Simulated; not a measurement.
# B2Sn5Rh6Ge, a composed functional: a self-consistent calculation at fixed positions

Program: an electronic-structure code (development build), plane waves with its own PAW datasets. The cell is a crystal's, with a point defect. It was generated, and needn't be a real material.

## Input

Lengths are in Å, energies in eV and positions fractional. Keys for the starting density, mixing and convergence are left out.

```yaml
crystal:
  lattice:
    - [3.383648, 5.890798, 0.047149]
    - [-3.464696, 5.937591, -0.051077]
    - [0.083603, -0.00193, 5.772072]
  atoms:
    - { symbol: B, position: [0.994081, 0.007527, 0.507174] }
    - { symbol: Sn, position: [0.011106, 0.590494, 0.00138] }
    - { symbol: Sn, position: [0.595123, 0.397718, 0.003958] }
    - { symbol: Sn, position: [0.394999, 0.000207, 0.00431] }
    - { symbol: B, position: [0.987273, 0.003714, 0.999527] }
    - { symbol: Sn, position: [0.299781, 0.352059, 0.492537] }
    - { symbol: Sn, position: [0.67089, 0.675815, 0.513098] }
    - { symbol: Rh, position: [0.260776, 0.742447, 0.255756] }
    - { symbol: Rh, position: [0.743244, 0.003906, 0.750336] }
    - { symbol: Rh, position: [0.004278, 0.259037, 0.243087] }
    - { symbol: Rh, position: [0.246437, 0.742447, 0.742226] }
    - { symbol: Rh, position: [0.720195, 0.016795, 0.250918] }
    - { symbol: Rh, position: [0.996301, 0.246694, 0.74243] }
    - { symbol: Ge, position: [0.936215, 0.746726, 0.539517] }
kpoints:
  mp_grid: { grid: [3, 3, 3], shift: [0.0, 0.5, 0.0] }
magnetization:
  spin_polarized: false
scf:
  occupations: { method: gaussian, width: 0.016 }
  lower_state_search: "off"
hamiltonian:
  pseudopotentials: { kind: paw }
  xc: { exchange: rpbe, correlation: pbe }
basis:
  ecutwfc: 420
```

## Result

- Free energy: -73238.9081 eV per cell, -5231.3506 eV per atom (its zero depends on the PAW datasets)
- Energy extrapolated to zero smearing: -73238.9075 eV per cell
- Valence electrons: 192
- k-points at the start of the run: 14
- Spin: not polarised

Electrons near each atom are the smooth valence density's integral over a sphere (radii in Å: B 1.15, Sn 1.40, Rh 1.40, Ge 1.40). The spheres may overlap, only waves up to 11 Å⁻¹ are summed, and the values aren't ionic charges.

| Atom | Electrons |
|---|---|
| B 1 | 3.01 |
| Sn 2 | 12.29 |
| Sn 3 | 12.27 |
| Sn 4 | 12.29 |
| B 5 | 2.81 |
| Sn 6 | 12.25 |
| Sn 7 | 12.55 |
| Rh 8 | 16.35 |
| Rh 9 | 16.98 |
| Rh 10 | 16.35 |
| Rh 11 | 16.47 |
| Rh 12 | 16.46 |
| Rh 13 | 16.38 |
| Ge 14 | 14.90 |

Long-wave Fourier components of the smooth valence density, as its integral over the cell times exp(-iG·r), in electrons:

| h k l | d, Å | Re | Im |
|---|---|---|---|
| 0 1 0 | 5.960 | 12.5 | 10.7 |
| 1 1 0 | 5.914 | 6.90 | 12.5 |
| 1 0 0 | 5.890 | 25.5 | 2.58 |
| 0 0 1 | 5.770 | -1.70 | 2.82 |
| 0 1 -1 | 4.199 | 9.39 | -14.6 |
| 1 0 1 | 4.174 | -11.6 | 2.23 |
| 1 1 -1 | 4.131 | 11.6 | -10.8 |
| 1 1 1 | 4.129 | 6.11 | -8.19 |
| 0 1 1 | 4.094 | -0.76 | -12.3 |
| 1 0 -1 | 4.072 | -5.16 | -9.40 |
| 1 2 0 | 3.437 | -24.2 | 22.6 |
| 1 -1 0 | 3.423 | -15.7 | 24.0 |
| 2 1 0 | 3.396 | -22.8 | -22.6 |
| 1 -1 1 | 2.982 | -26.7 | -6.58 |

This state isn't known to be the ground state.
